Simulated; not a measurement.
# Al4C3, PBE: a self-consistent calculation at fixed positions

Program: an electronic-structure code (development build), plane waves with its own PAW datasets. The cell is strained, with displaced atoms. It was generated, and needn't be a real material.

## Input

Lengths are in Å, energies in eV and positions fractional. Keys for the starting density, mixing and convergence are left out.

```yaml
crystal:
  lattice:
    - [3.330226, 0.001093, 0.01735]
    - [-1.664166, 2.904665, -0.019825]
    - [-1.6214, 0.935654, 8.325102]
  atoms:
    - { symbol: Al, position: [0.112456, 0.872665, 0.378232] }
    - { symbol: Al, position: [0.842214, 0.125765, 0.62478] }
    - { symbol: C, position: [0.208526, 0.787815, 0.655743] }
    - { symbol: C, position: [0.788477, 0.223438, 0.340754] }
    - { symbol: Al, position: [0.30328, 0.714068, 0.869593] }
    - { symbol: Al, position: [0.702196, 0.31593, 0.128745] }
    - { symbol: C, position: [0.985183, 0.009606, 0.011179] }
kpoints:
  mp_grid: { grid: [6, 6, 2], shift: [0.5, 0.5, 0.0] }
magnetization:
  spin_polarized: false
scf:
  occupations: { method: fermi_dirac }
  lower_state_search: "off"
hamiltonian:
  pseudopotentials: { kind: paw }
  xc: pbe
basis:
  ecutwfc: 420
```

## Result

- Free energy: -2902.6292 eV per cell, -414.6613 eV per atom (its zero depends on the PAW datasets)
- Energy extrapolated to zero smearing: -2902.6292 eV per cell
- Valence electrons: 24
- k-points at the start of the run: 36
- Spin: not polarised

Electrons near each atom are the smooth valence density's integral over a sphere (radii in Å: Al 1.40, C 1.06). The spheres may overlap, only waves up to 11 Å⁻¹ are summed, and the values aren't ionic charges.

| Atom | Electrons |
|---|---|
| Al 1 | 2.98 |
| Al 2 | 3.00 |
| C 3 | 4.20 |
| C 4 | 4.20 |
| Al 5 | 2.75 |
| Al 6 | 2.93 |
| C 7 | 3.80 |

Long-wave Fourier components of the smooth valence density, as its integral over the cell times exp(-iG·r), in electrons:

| h k l | d, Å | Re | Im |
|---|---|---|---|
| 0 0 1 | 8.337 | -0.57 | -0.29 |
| 0 0 2 | 4.168 | 0.42 | -0.49 |
| 0 1 0 | 2.888 | 3.74 | -0.17 |
| 1 0 0 | 2.873 | 3.89 | 0.33 |
| 1 -1 -1 | 2.865 | 3.45 | 0.62 |
| 0 1 1 | 2.825 | -2.90 | -0.12 |
| 1 -1 0 | 2.822 | -2.74 | 0.13 |
| 1 0 -1 | 2.813 | -2.93 | 0.44 |
| 0 0 3 | 2.779 | 7.03 | -0.37 |
| 0 1 -1 | 2.642 | 5.05 | -0.17 |
| 1 0 1 | 2.629 | 4.87 | 0.06 |
| 1 -1 -2 | 2.609 | 5.17 | 0.61 |
| 1 -1 1 | 2.515 | 4.91 | 0.29 |
| 0 1 2 | 2.504 | 4.70 | -0.41 |

This state isn't known to be the ground state.
